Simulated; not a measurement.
# B5W2, a composed functional: a self-consistent calculation at fixed positions

Program: an electronic-structure code (development build), plane waves with its own PAW datasets. The cell is strained, with displaced atoms. It was generated, and needn't be a real material.

## Input

Lengths are in Å, energies in eV and positions fractional. Keys for the starting density, mixing and convergence are left out.

```yaml
crystal:
  lattice:
    - [1.560471, 2.637643, -0.041561]
    - [-1.533429, 2.62203, -0.086732]
    - [0.095651, -1.92485, 7.015931]
  atoms:
    - { symbol: B, position: [0.184576, 0.18128, 0.562286] }
    - { symbol: B, position: [0.811858, 0.820436, 0.444541] }
    - { symbol: B, position: [0.339743, 0.32872, 0.000647] }
    - { symbol: B, position: [0.684109, 0.675079, 0.016957] }
    - { symbol: B, position: [0.487021, 0.510694, 0.503999] }
    - { symbol: W, position: [0.092871, 0.081939, 0.229645] }
    - { symbol: W, position: [0.917497, 0.913421, 0.782843] }
kpoints:
  mp_grid: { grid: [7, 7, 3], shift: [0.0, 0.0, 0.0] }
magnetization:
  spin_polarized: false
scf:
  occupations: { method: fermi_dirac }
  lower_state_search: "off"
hamiltonian:
  pseudopotentials: { kind: paw }
  xc:
    exchange: { pbe: { weight: 1.0, kappa: 0.737, mu: 0.1369 } }
    correlation: pbe
basis:
  ecutwfc: 420
```

## Result

- Free energy: -21285.1473 eV per cell, -3040.7353 eV per atom (its zero depends on the PAW datasets)
- Energy extrapolated to zero smearing: -21285.1181 eV per cell
- Valence electrons: 43
- k-points at the start of the run: 74
- Spin: not polarised

Electrons near each atom are the smooth valence density's integral over a sphere (radii in Å: B 1.15, W 1.40). The spheres may overlap, only waves up to 11 Å⁻¹ are summed, and the values aren't ionic charges.

| Atom | Electrons |
|---|---|
| B 1 | 3.65 |
| B 2 | 3.65 |
| B 3 | 3.60 |
| B 4 | 3.61 |
| B 5 | 3.59 |
| W 6 | 13.02 |
| W 7 | 12.93 |

Long-wave Fourier components of the smooth valence density, as its integral over the cell times exp(-iG·r), in electrons:

| h k l | d, Å | Re | Im |
|---|---|---|---|
| 0 0 1 | 6.965 | 1.86 | -0.28 |
| 0 0 2 | 3.482 | -8.68 | 0.71 |
| 1 0 0 | 2.657 | 9.46 | -0.36 |
| 1 1 -1 | 2.623 | 10.3 | 0.27 |
| 0 1 0 | 2.615 | 9.48 | 0.24 |
| 0 1 -1 | 2.602 | 6.22 | 0.31 |
| 1 0 -1 | 2.594 | 6.45 | 0.16 |
| 1 1 0 | 2.519 | 3.91 | 0.01 |
| 1 1 -2 | 2.395 | -1.64 | -0.05 |
| 1 0 1 | 2.384 | -3.95 | 0.45 |
| 0 0 3 | 2.321 | -4.83 | 0.41 |
| 0 1 1 | 2.318 | -3.61 | 0.05 |
| 0 1 -2 | 2.292 | -6.74 | -0.62 |
| 1 0 -2 | 2.254 | -6.42 | -0.34 |

This state isn't known to be the ground state.
